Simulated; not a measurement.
# Be4Pd5S, r2SCAN: a self-consistent calculation at fixed positions

Program: an electronic-structure code (development build), plane waves with its own PAW datasets. The cell is a stack of two films. It was generated, and needn't be a real material.

## Input

Lengths are in Å, energies in eV and positions fractional. Keys for the starting density, mixing and convergence are left out.

```yaml
crystal:
  lattice:
    - [4.034452, -0.015217, -0.066158]
    - [0.011175, -2.999091, 0.033048]
    - [-0.191438, -0.130214, 11.233631]
  atoms:
    - { symbol: Be, position: [0.96495, 0.947151, 0.099551] }
    - { symbol: Be, position: [0.468642, 0.906638, 0.282311] }
    - { symbol: Be, position: [0.90523, 0.983679, 0.446999] }
    - { symbol: Be, position: [0.427758, 0.999612, 0.629333] }
    - { symbol: Pd, position: [0.514125, 0.430841, 0.083265], spin: 1.0 }
    - { symbol: Pd, position: [0.93581, 0.481217, 0.246512], spin: 1.0 }
    - { symbol: Pd, position: [0.491744, 0.50712, 0.445247], spin: 1.0 }
    - { symbol: Pd, position: [0.973566, 0.491058, 0.623752], spin: 1.0 }
    - { symbol: Pd, position: [0.324986, 0.488087, 0.901926], spin: 1.0 }
    - { symbol: S, position: [0.834428, 0.007035, 0.780365] }
kpoints:
  mp_grid: { grid: [5, 6, 2], shift: [0.5, 0.0, 0.0] }
magnetization:
  spin_polarized: true
scf:
  occupations: { method: fermi_dirac }
hamiltonian:
  pseudopotentials: { kind: paw }
  xc: r2scan
basis:
  ecutwfc: 500
```

## Result

- Free energy: -36207.8821 eV per cell, -3620.7882 eV per atom (its zero depends on the PAW datasets)
- Energy extrapolated to zero smearing: -36207.8057 eV per cell
- Valence electrons: 104
- k-points at the start of the run: 32
- Spin: collinear, with every site's spin moment under 0.01 μB

Electrons near each atom are the smooth valence density's integral over a sphere (radii in Å: Be 1.31, Pd 1.40, S 1.32). The spheres may overlap, only waves up to 11 Å⁻¹ are summed, and the values aren't ionic charges.

| Atom | Electrons |
|---|---|
| Be 1 | 2.08 |
| Be 2 | 2.04 |
| Be 3 | 2.03 |
| Be 4 | 1.83 |
| Pd 5 | 17.76 |
| Pd 6 | 17.59 |
| Pd 7 | 17.55 |
| Pd 8 | 17.59 |
| Pd 9 | 17.40 |
| S 10 | 5.36 |

Long-wave Fourier components of the smooth valence density, as its integral over the cell times exp(-iG·r), in electrons:

| h k l | d, Å | Re | Im |
|---|---|---|---|
| 0 0 1 | 11.227 | 0.09 | -6.29 |
| 0 0 2 | 5.613 | 5.63 | -4.70 |
| 1 0 0 | 4.033 | -5.81 | -0.67 |
| 1 0 -1 | 3.836 | -20.8 | -15.1 |
| 1 0 1 | 3.755 | -3.59 | -3.09 |
| 0 0 3 | 3.742 | -3.76 | 7.97 |
| 1 0 -2 | 3.329 | -42.2 | 4.36 |
| 1 0 2 | 3.224 | -16.1 | -24.8 |
| 0 1 0 | 2.998 | -52.5 | -6.82 |
| 0 1 1 | 2.913 | -1.78 | 2.77 |
| 0 1 -1 | 2.881 | 2.37 | -12.5 |
| 0 0 4 | 2.807 | -10.8 | 7.18 |
| 1 0 -3 | 2.790 | 5.71 | -28.8 |
| 1 0 3 | 2.698 | 18.2 | 32.9 |

This state isn't known to be the ground state.
